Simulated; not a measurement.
# C4Pr2B4Hf2Cu2N4, PBE: a self-consistent calculation at fixed positions

Program: an electronic-structure code (development build), plane waves with its own PAW datasets. The cell is a stack of two films. It was generated, and needn't be a real material.

## Input

Lengths are in Å, energies in eV and positions fractional. Keys for the starting density, mixing and convergence are left out.

```yaml
crystal:
  lattice:
    - [3.541461, -0.010401, 0.01008]
    - [0.017191, -5.848309, -0.009801]
    - [0.033182, 0.01952, 11.647791]
  atoms:
    - { symbol: C, position: [0.48087, 0.869736, 0.431259] }
    - { symbol: C, position: [0.48578, 0.363661, 0.045014] }
    - { symbol: C, position: [0.485255, 0.552168, 0.276643] }
    - { symbol: C, position: [0.484622, 0.04536, 0.19342] }
    - { symbol: Pr, position: [0.99174, 0.202039, 0.351614] }
    - { symbol: Pr, position: [0.986469, 0.709812, 0.114904] }
    - { symbol: B, position: [0.483089, 0.067878, 0.051417] }
    - { symbol: B, position: [0.500195, 0.568853, 0.41702] }
    - { symbol: B, position: [0.491267, 0.342791, 0.183078] }
    - { symbol: B, position: [0.481186, 0.843549, 0.287288] }
    - { symbol: Hf, position: [0.980433, 0.983728, 0.628383] }
    - { symbol: Hf, position: [0.473669, 0.861289, 0.851742] }
    - { symbol: Cu, position: [0.47193, 0.481155, 0.629911] }
    - { symbol: Cu, position: [0.981449, 0.359586, 0.850006] }
    - { symbol: "N", position: [0.476857, 0.814176, 0.676639] }
    - { symbol: "N", position: [0.981649, 0.685778, 0.904361] }
    - { symbol: "N", position: [0.47077, 0.164267, 0.573599] }
    - { symbol: "N", position: [0.97798, 0.032895, 0.798119] }
kpoints:
  mp_grid: { grid: [5, 3, 2], shift: [0.0, 0.0, 0.0] }
magnetization:
  spin_polarized: false
scf:
  occupations: { method: fermi_dirac }
  lower_state_search: "off"
hamiltonian:
  pseudopotentials: { kind: paw }
  xc: pbe
basis:
  ecutwfc: 420
```

## Result

- Free energy: -61722.1263 eV per cell, -3429.0070 eV per atom (its zero depends on the PAW datasets)
- Energy extrapolated to zero smearing: -61721.7227 eV per cell
- Valence electrons: 164
- k-points at the start of the run: 16
- Spin: not polarised

Electrons near each atom are the smooth valence density's integral over a sphere (radii in Å: C 1.06, Pr 1.40, B 1.15, Hf 1.40, Cu 1.40, N 1.02). The spheres may overlap, only waves up to 11 Å⁻¹ are summed, and the values aren't ionic charges.

| Atom | Electrons |
|---|---|
| C 1 | 3.63 |
| C 2 | 3.69 |
| C 3 | 4.02 |
| C 4 | 4.03 |
| Pr 5 | 10.43 |
| Pr 6 | 10.46 |
| B 7 | 2.92 |
| B 8 | 2.80 |
| B 9 | 3.38 |
| B 10 | 3.37 |
| Hf 11 | 24.45 |
| Hf 12 | 24.40 |
| Cu 13 | 18.53 |
| Cu 14 | 18.44 |
| N 15 | 5.04 |
| N 16 | 4.85 |
| N 17 | 4.75 |
| N 18 | 5.05 |

Long-wave Fourier components of the smooth valence density, as its integral over the cell times exp(-iG·r), in electrons:

| h k l | d, Å | Re | Im |
|---|---|---|---|
| 0 0 1 | 11.648 | -1.72 | 45.4 |
| 0 1 0 | 5.848 | 16.5 | 8.09 |
| 0 0 2 | 5.824 | -19.1 | -2.95 |
| 0 1 -1 | 5.234 | -0.65 | -0.34 |
| 0 1 1 | 5.219 | -14.5 | 22.3 |
| 0 1 -2 | 4.134 | -6.99 | -0.31 |
| 0 1 2 | 4.120 | -2.46 | -1.96 |
| 0 0 3 | 3.882 | -4.11 | 28.6 |
| 1 0 0 | 3.541 | -3.55 | -2.64 |
| 1 0 1 | 3.394 | 5.53 | 3.11 |
| 1 0 -1 | 3.383 | 3.48 | -1.31 |
| 0 1 -3 | 3.240 | -2.61 | -7.62 |
| 0 1 3 | 3.230 | -0.16 | -5.06 |
| 1 1 0 | 3.037 | 12.9 | -17.5 |

This state isn't known to be the ground state.
